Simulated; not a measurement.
# CdF6Cr, PBE +U: a self-consistent calculation at fixed positions

Program: an electronic-structure code (development build), plane waves with its own PAW datasets. The cell is a crystal's, with a point defect. It was generated, and needn't be a real material.

## Input

Lengths are in Å, energies in eV and positions fractional. Keys for the starting density, mixing and convergence are left out.

```yaml
crystal:
  lattice:
    - [2.577104, 4.399334, -0.044672]
    - [-2.575896, 4.398637, -0.079475]
    - [0.031365, -2.998081, 4.709126]
  atoms:
    - { symbol: Cd, position: [0.519748, 0.447861, 0.454931] }
    - { symbol: F, position: [0.034852, 0.001648, 0.999405] }
    - { symbol: F, position: [0.236563, 0.594915, 0.770439] }
    - { symbol: F, position: [0.917054, 0.232065, 0.75768] }
    - { symbol: F, position: [0.619543, 0.917686, 0.795492] }
    - { symbol: F, position: [0.803746, 0.365644, 0.245439] }
    - { symbol: Cr, position: [0.042728, 0.716123, 0.162387] }
    - { symbol: F, position: [0.343406, 0.127037, 0.226335] }
kpoints:
  mp_grid: { grid: [4, 4, 4], shift: [0.5, 0.0, 0.0] }
magnetization:
  spin_polarized: true
scf:
  occupations: { method: fermi_dirac }
hamiltonian:
  pseudopotentials: { kind: paw }
  xc: pbe
  hubbard:
    projectors: all-electron-ortho-atomic
    sites: [{ species: Cr, l: d, u: 6.62, j: 0.58 }]
basis:
  ecutwfc: 420
```

## Result

- Free energy: -16468.3940 eV per cell, -2058.5493 eV per atom (its zero depends on the PAW datasets)
- Energy extrapolated to zero smearing: -16468.3828 eV per cell
- Valence electrons: 76
- k-points at the start of the run: 32
- Spin: collinear
- Total spin moment of the cell: about 2.0 μB

Electrons near each atom are the smooth valence density's integral over a sphere (radii in Å: Cd 1.40, F 0.96, Cr 1.40). The spheres may overlap, only waves up to 11 Å⁻¹ are summed, and the values aren't ionic charges. The spin moments are the program's own, from other spheres that don't overlap.

| Atom | Electrons | Spin moment, μB |
|---|---|---|
| Cd 1 | 19.16 | -0.02 |
| F 2 | 6.52 | -0.80 |
| F 3 | 6.54 | -0.39 |
| F 4 | 6.66 | -0.11 |
| F 5 | 6.59 | -0.18 |
| F 6 | 6.65 | -0.19 |
| Cr 7 | 12.66 | 3.21 |
| F 8 | 6.73 | -0.25 |

Eigenvalues of the Hubbard occupation matrices (spin up; spin down):

- Cr 7 3d: 0.19 0.97 0.98 0.99 0.99; 0.01 0.02 0.03 0.05 0.07

Long-wave Fourier components of the smooth valence density, as its integral over the cell times exp(-iG·r), in electrons:

| h k l | d, Å | Re | Im |
|---|---|---|---|
| 0 0 1 | 4.666 | 0.32 | -7.83 |
| 1 0 0 | 4.235 | 0.51 | -0.34 |
| 1 1 -1 | 4.230 | -12.6 | 2.84 |
| 0 1 0 | 4.205 | -10.2 | -3.31 |
| 0 1 -1 | 3.797 | 21.5 | 3.55 |
| 1 0 -1 | 3.758 | 26.0 | -3.06 |
| 1 1 0 | 3.677 | 18.6 | 7.41 |
| 1 1 -2 | 2.777 | 11.6 | -4.46 |
| 1 0 1 | 2.747 | 18.2 | -4.93 |
| 0 1 1 | 2.716 | 15.1 | 14.0 |
| 1 -1 0 | 2.576 | 1.49 | -7.13 |
| 2 1 -1 | 2.549 | -0.60 | -3.47 |
| 1 2 -1 | 2.548 | -0.55 | -2.59 |
| 0 1 -2 | 2.397 | -10.2 | 4.16 |

This state isn't known to be the ground state.
